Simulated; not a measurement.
# O2Nd2F2, a composed functional: a self-consistent calculation at fixed positions

Program: an electronic-structure code (development build), plane waves with its own PAW datasets. The cell is strained, with displaced atoms. It was generated, and needn't be a real material.

## Input

Lengths are in Å, energies in eV and positions fractional. Keys for the starting density, mixing and convergence are left out.

```yaml
crystal:
  lattice:
    - [1.949099, 3.368646, -0.002695]
    - [-1.957283, 3.373371, 0.008686]
    - [-0.016123, -2.241609, 6.443035]
  atoms:
    - { symbol: O, position: [0.048435, 0.19228, 0.371703] }
    - { symbol: O, position: [0.902739, 0.848543, 0.605699] }
    - { symbol: Nd, position: [0.204428, 0.231941, 0.707023] }
    - { symbol: Nd, position: [0.806838, 0.718397, 0.257746] }
    - { symbol: F, position: [0.381718, 0.379738, 0.095913] }
    - { symbol: F, position: [0.590985, 0.665026, 0.88715] }
kpoints:
  mp_grid: { grid: [5, 5, 3], shift: [0.0, 0.5, 0.5] }
magnetization:
  spin_polarized: false
scf:
  occupations: { method: methfessel_paxton, width: 0.0183 }
  lower_state_search: "off"
hamiltonian:
  pseudopotentials: { kind: paw }
  xc: { exchange: { pbe: 0.59, rpw86: 0.41 }, correlation: pbe }
basis:
  ecutwfc: 420
```

## Result

- Free energy: -17479.9559 eV per cell, -2913.3260 eV per atom (its zero depends on the PAW datasets)
- Energy extrapolated to zero smearing: -17479.9560 eV per cell
- Valence electrons: 54
- k-points at the start of the run: 38
- Spin: not polarised

Electrons near each atom are the smooth valence density's integral over a sphere (radii in Å: O 0.95, Nd 1.40, F 0.96). The spheres may overlap, only waves up to 11 Å⁻¹ are summed, and the values aren't ionic charges.

| Atom | Electrons |
|---|---|
| O 1 | 5.78 |
| O 2 | 5.74 |
| Nd 3 | 11.70 |
| Nd 4 | 11.77 |
| F 5 | 6.74 |
| F 6 | 6.74 |

Long-wave Fourier components of the smooth valence density, as its integral over the cell times exp(-iG·r), in electrons:

| h k l | d, Å | Re | Im |
|---|---|---|---|
| 0 0 1 | 6.445 | -1.59 | -0.44 |
| 0 1 0 | 3.336 | -3.22 | 0.35 |
| 1 0 0 | 3.324 | 4.16 | 0.39 |
| 1 1 -1 | 3.320 | -2.36 | 0.43 |
| 0 0 2 | 3.223 | -9.44 | -2.55 |
| 1 0 -1 | 3.192 | -20.3 | 1.66 |
| 0 1 -1 | 3.188 | -11.9 | -1.03 |
| 1 1 0 | 3.185 | -13.0 | -1.62 |
| 0 1 1 | 2.780 | -6.98 | 4.50 |
| 1 1 -2 | 2.763 | -6.75 | 1.44 |
| 1 0 1 | 2.763 | -8.06 | -2.51 |
| 1 0 -2 | 2.549 | 0.99 | -0.10 |
| 1 1 1 | 2.543 | 4.93 | 0.48 |
| 0 1 -2 | 2.539 | 2.96 | 0.10 |

This state isn't known to be the ground state.
